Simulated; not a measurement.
# Sm2Cs2Se6Zn2, PBE: a self-consistent calculation at fixed positions

Program: an electronic-structure code (development build), plane waves with its own PAW datasets. The cell is strained, with displaced atoms. It was generated, and needn't be a real material.

## Input

Lengths are in Å, energies in eV and positions fractional. Keys for the starting density, mixing and convergence are left out.

```yaml
crystal:
  lattice:
    - [4.159174, 0.016106, 0.084171]
    - [2.049335, -7.487627, -0.132099]
    - [-0.222838, -0.245515, -10.867741]
  atoms:
    - { symbol: Sm, position: [0.000893, 0.002503, 0.998361] }
    - { symbol: Sm, position: [0.990688, 0.006649, 0.50083] }
    - { symbol: Cs, position: [0.742408, 0.521429, 0.751485] }
    - { symbol: Cs, position: [0.254759, 0.481587, 0.250978] }
    - { symbol: Se, position: [0.380669, 0.232308, 0.937016] }
    - { symbol: Se, position: [0.622619, 0.756628, 0.441376] }
    - { symbol: Se, position: [0.627288, 0.760872, 0.063272] }
    - { symbol: Se, position: [0.373014, 0.247805, 0.561398] }
    - { symbol: Se, position: [0.056309, 0.890248, 0.751197] }
    - { symbol: Se, position: [0.944857, 0.103105, 0.248308] }
    - { symbol: Zn, position: [0.462232, 0.080896, 0.75088] }
    - { symbol: Zn, position: [0.54496, 0.921085, 0.249057] }
kpoints:
  mp_grid: { grid: [5, 3, 2], shift: [0.5, 0.0, 0.5] }
magnetization:
  spin_polarized: false
scf:
  occupations: { method: fermi_dirac }
  lower_state_search: "off"
hamiltonian:
  pseudopotentials: { kind: paw }
  xc: pbe
basis:
  ecutwfc: 420
```

## Result

- Free energy: -67290.0512 eV per cell, -5607.5043 eV per atom (its zero depends on the PAW datasets)
- Energy extrapolated to zero smearing: -67289.2590 eV per cell
- Valence electrons: 170
- k-points at the start of the run: 15
- Spin: not polarised

Electrons near each atom are the smooth valence density's integral over a sphere (radii in Å: Sm 1.40, Cs 1.40, Se 1.40, Zn 1.40). The spheres may overlap, only waves up to 11 Å⁻¹ are summed, and the values aren't ionic charges.

| Atom | Electrons |
|---|---|
| Sm 1 | 13.76 |
| Sm 2 | 13.72 |
| Cs 3 | 6.71 |
| Cs 4 | 6.71 |
| Se 5 | 15.18 |
| Se 6 | 15.11 |
| Se 7 | 15.14 |
| Se 8 | 15.14 |
| Se 9 | 15.18 |
| Se 10 | 15.20 |
| Zn 11 | 11.47 |
| Zn 12 | 11.46 |

Long-wave Fourier components of the smooth valence density, as the integral over the cell of the density times exp(-iG·r), in electrons:

| h k l | d, Å | Re | Im |
|---|---|---|---|
| 0 0 1 | 10.852 | 0.20 | 0.46 |
| 0 1 0 | 7.490 | 60.2 | -0.23 |
| 0 1 1 | 6.300 | 14.7 | 0.18 |
| 0 1 -1 | 6.037 | -10.7 | 0.41 |
| 0 0 2 | 5.426 | 4.49 | -0.17 |
| 0 1 2 | 4.492 | -1.84 | -0.24 |
| 0 1 -2 | 4.302 | -3.23 | -1.28 |
| 1 0 0 | 4.012 | -9.48 | 1.12 |
| 1 1 0 | 3.998 | -11.4 | 0.98 |
| 1 0 -1 | 3.827 | -17.8 | 0.25 |
| 1 1 -1 | 3.785 | 15.6 | -0.40 |
| 0 2 0 | 3.745 | -4.25 | -1.60 |
| 1 1 1 | 3.720 | -16.7 | -0.31 |
| 1 0 1 | 3.702 | 17.9 | -0.27 |

This state isn't known to be the ground state. Spin polarisation was switched off, and a magnetic state may lie much lower.
